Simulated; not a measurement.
# Br8Pa2, PBE: a self-consistent calculation at fixed positions

Program: an electronic-structure code (development build), plane waves with its own PAW datasets. The cell matches entry 1527192 of the Crystallography Open Database, at 1.004 times its volume per atom.

## Input

Lengths are in Å, energies in eV and positions fractional. Keys for the starting density, mixing and convergence are left out.

```yaml
crystal:
  lattice:
    - [-4.417293, 4.417293, 3.983273]
    - [4.417293, -4.417293, 3.983273]
    - [4.417293, 4.417293, -3.983273]
  atoms:
    - { symbol: Br, position: [0.361, 0.804, 0.557] }
    - { symbol: Br, position: [0.804, 0.747, 0.443] }
    - { symbol: Br, position: [0.747, 0.804, 0.943] }
    - { symbol: Br, position: [0.804, 0.361, 0.057] }
    - { symbol: Br, position: [0.639, 0.196, 0.443] }
    - { symbol: Br, position: [0.196, 0.639, 0.943] }
    - { symbol: Br, position: [0.253, 0.196, 0.057] }
    - { symbol: Br, position: [0.196, 0.253, 0.557] }
    - { symbol: Pa, position: [0.125, 0.875, 0.25] }
    - { symbol: Pa, position: [0.875, 0.125, 0.75] }
kpoints:
  mp_grid: { grid: [3, 3, 3], shift: [0.5, 0.5, 0.5] }
magnetization:
  spin_polarized: false
scf:
  occupations: { method: fermi_dirac }
  lower_state_search: "off"
hamiltonian:
  pseudopotentials: { kind: paw }
  xc: pbe
basis:
  ecutwfc: 420
```

## Result

- Free energy: -49575.2239 eV per cell, -4957.5224 eV per atom (its zero depends on the PAW datasets)
- Energy extrapolated to zero smearing: -49574.9254 eV per cell
- Valence electrons: 82
- k-points at the start of the run: 6
- Spin: not polarised

Electrons near each atom are the smooth valence density's integral over a sphere (radii in Å: Br 1.40, Pa 1.40). The spheres may overlap, only waves up to 11 Å⁻¹ are summed, and the values aren't ionic charges.

| Atom | Electrons |
|---|---|
| Br 1 | 6.14 |
| Br 2 | 6.14 |
| Br 3 | 6.14 |
| Br 4 | 6.14 |
| Br 5 | 6.14 |
| Br 6 | 6.14 |
| Br 7 | 6.14 |
| Br 8 | 6.14 |
| Pa 9 | 9.67 |
| Pa 10 | 9.67 |

Long-wave Fourier components of the smooth valence density, as its integral over the cell times exp(-iG·r), in electrons:

| h k l | d, Å | Re | Im |
|---|---|---|---|
| 0 1 0 | 5.916 | 13.5 | 0.00 |
| 0 1 -1 | 5.916 | -13.5 | 0.00 |
| 1 0 0 | 5.916 | 13.5 | 0.00 |
| 1 0 -1 | 5.916 | 13.5 | 0.00 |
| 1 -1 1 | 4.417 | -19.7 | 0.00 |
| 1 -1 -1 | 4.417 | 19.7 | 0.00 |
| 0 1 1 | 3.540 | -0.10 | 0.00 |
| 0 1 -2 | 3.540 | 0.10 | 0.00 |
| 1 0 1 | 3.540 | 0.10 | 0.00 |
| 1 0 -2 | 3.540 | 0.10 | 0.00 |
| 1 -2 0 | 3.540 | 0.10 | 0.00 |
| 1 -2 1 | 3.540 | 0.10 | 0.00 |
| 2 -1 0 | 3.540 | 0.10 | 0.00 |
| 2 -1 -1 | 3.540 | -0.10 | 0.00 |

This state isn't known to be the ground state.
